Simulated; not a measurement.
# Cu2P4Ce2, LDA: a self-consistent calculation at fixed positions

Program: an electronic-structure code (development build), plane waves with its own PAW datasets. The cell is a known structure type with other elements put in, then strained and with its atoms displaced. It was generated, and needn't be a real material.

## Input

Lengths are in Å, energies in eV and positions fractional. Keys for the starting density, mixing and convergence are left out.

```yaml
crystal:
  lattice:
    - [2.693425, 2.698786, 0.007689]
    - [2.717323, -2.722541, -0.005734]
    - [-0.003576, -0.024404, -9.819864]
  atoms:
    - { symbol: Cu, position: [0.245155, 0.266019, 0.497685] }
    - { symbol: Cu, position: [0.758073, 0.779374, 0.499781] }
    - { symbol: P, position: [0.234245, 0.252117, 0.99944] }
    - { symbol: P, position: [0.777634, 0.74326, 0.005922] }
    - { symbol: Ce, position: [0.238254, 0.754723, 0.767111] }
    - { symbol: Ce, position: [0.747974, 0.26524, 0.247204] }
    - { symbol: P, position: [0.290046, 0.758463, 0.348157] }
    - { symbol: P, position: [0.734414, 0.28398, 0.669282] }
kpoints:
  mp_grid: { grid: [5, 5, 2], shift: [0.5, 0.0, 0.0] }
magnetization:
  spin_polarized: false
scf:
  occupations: { method: fermi_dirac }
  lower_state_search: "off"
hamiltonian:
  pseudopotentials: { kind: paw }
  xc: lda
basis:
  ecutwfc: 420
```

## Result

- Free energy: -28817.3077 eV per cell, -3602.1635 eV per atom (its zero depends on the PAW datasets)
- Energy extrapolated to zero smearing: -28817.1377 eV per cell
- Valence electrons: 82
- k-points at the start of the run: 26
- Spin: not polarised

Electrons near each atom are the smooth valence density's integral over a sphere (radii in Å: Cu 1.40, P 1.39, Ce 1.40). The spheres may overlap, only waves up to 11 Å⁻¹ are summed, and the values aren't ionic charges.

| Atom | Electrons |
|---|---|
| Cu 1 | 18.77 |
| Cu 2 | 18.79 |
| P 3 | 4.35 |
| P 4 | 4.36 |
| Ce 5 | 9.42 |
| Ce 6 | 9.45 |
| P 7 | 4.77 |
| P 8 | 4.67 |

Long-wave Fourier components of the smooth valence density, as its integral over the cell times exp(-iG·r), in electrons:

| h k l | d, Å | Re | Im |
|---|---|---|---|
| 0 0 1 | 9.820 | -31.3 | -0.24 |
| 0 0 2 | 4.910 | 21.8 | 2.10 |
| 0 1 0 | 3.846 | 0.30 | -0.10 |
| 1 0 0 | 3.813 | 1.45 | 0.05 |
| 0 1 1 | 3.585 | -9.03 | 0.66 |
| 0 1 -1 | 3.578 | 6.52 | 0.29 |
| 1 0 -1 | 3.559 | -7.63 | -1.17 |
| 1 0 1 | 3.550 | 7.43 | 0.43 |
| 0 0 3 | 3.273 | -23.9 | -1.39 |
| 0 1 2 | 3.032 | -2.25 | 0.70 |
| 0 1 -2 | 3.024 | 5.46 | -0.20 |
| 1 0 -2 | 3.017 | -3.22 | -0.30 |
| 1 0 2 | 3.006 | 6.45 | -0.73 |
| 1 -1 0 | 2.711 | 20.1 | 2.58 |

This state isn't known to be the ground state.
